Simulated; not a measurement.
# Mg2Na2As2, a composed functional: a self-consistent calculation at fixed positions

Program: an electronic-structure code (development build), plane waves with its own PAW datasets. The cell is strained, with displaced atoms. It was generated, and needn't be a real material.

## Input

Lengths are in Å, energies in eV and positions fractional. Keys for the starting density, mixing and convergence are left out.

```yaml
crystal:
  lattice:
    - [4.323803, 0.03933, 0.048052]
    - [0.03933, 4.321498, 0.000839]
    - [0.077566, 0.001354, 7.103919]
  atoms:
    - { symbol: Mg, position: [0.938844, 0.986783, 0.967752] }
    - { symbol: Mg, position: [0.536467, 0.530083, 0.974954] }
    - { symbol: Na, position: [0.459944, 0.02103, 0.65463] }
    - { symbol: Na, position: [0.033979, 0.471735, 0.324908] }
    - { symbol: As, position: [0.576853, 0.99552, 0.229816] }
    - { symbol: As, position: [0.094279, 0.524271, 0.801618] }
kpoints:
  mp_grid: { grid: [4, 4, 3], shift: [0.0, 0.0, 0.0] }
magnetization:
  spin_polarized: false
scf:
  occupations: { method: fermi_dirac, width: 0.1258 }
  lower_state_search: "off"
hamiltonian:
  pseudopotentials: { kind: paw }
  xc:
    exchange: { pbe: { weight: 1.0, kappa: 1.058, mu: 0.1138 } }
    correlation: { pbe: { weight: 1.0, beta: 0.0414 } }
basis:
  ecutwfc: 420
```

## Result

- Free energy: -16396.6893 eV per cell, -2732.7816 eV per atom (its zero depends on the PAW datasets)
- Energy extrapolated to zero smearing: -16396.6805 eV per cell
- Valence electrons: 68
- k-points at the start of the run: 26
- Spin: not polarised

Electrons near each atom are the smooth valence density's integral over a sphere (radii in Å: Mg 1.40, Na 1.40, As 1.40). The spheres may overlap, only waves up to 11 Å⁻¹ are summed, and the values aren't ionic charges.

| Atom | Electrons |
|---|---|
| Mg 1 | 9.28 |
| Mg 2 | 9.25 |
| Na 3 | 8.31 |
| Na 4 | 8.24 |
| As 5 | 14.12 |
| As 6 | 14.34 |

Long-wave Fourier components of the smooth valence density, as the integral over the cell of the density times exp(-iG·r), in electrons:

| h k l | d, Å | Re | Im |
|---|---|---|---|
| 0 0 1 | 7.103 | 15.8 | 2.02 |
| 1 0 0 | 4.322 | -0.96 | 0.28 |
| 0 1 0 | 4.321 | 0.28 | 2.14 |
| 1 0 1 | 3.729 | 12.8 | 12.4 |
| 0 1 1 | 3.692 | -4.97 | -5.89 |
| 0 1 -1 | 3.691 | -0.86 | 13.4 |
| 1 0 -1 | 3.657 | -8.58 | -2.45 |
| 0 0 2 | 3.551 | -12.4 | 8.41 |
| 1 1 0 | 3.084 | -17.3 | 11.3 |
| 1 -1 0 | 3.029 | -16.5 | 11.2 |
| 1 1 1 | 2.845 | 14.1 | 7.85 |
| 1 1 -1 | 2.813 | 16.7 | -1.24 |
| 1 -1 1 | 2.801 | 20.0 | 6.72 |
| 1 0 2 | 2.774 | 2.43 | 23.5 |

This state isn't known to be the ground state.
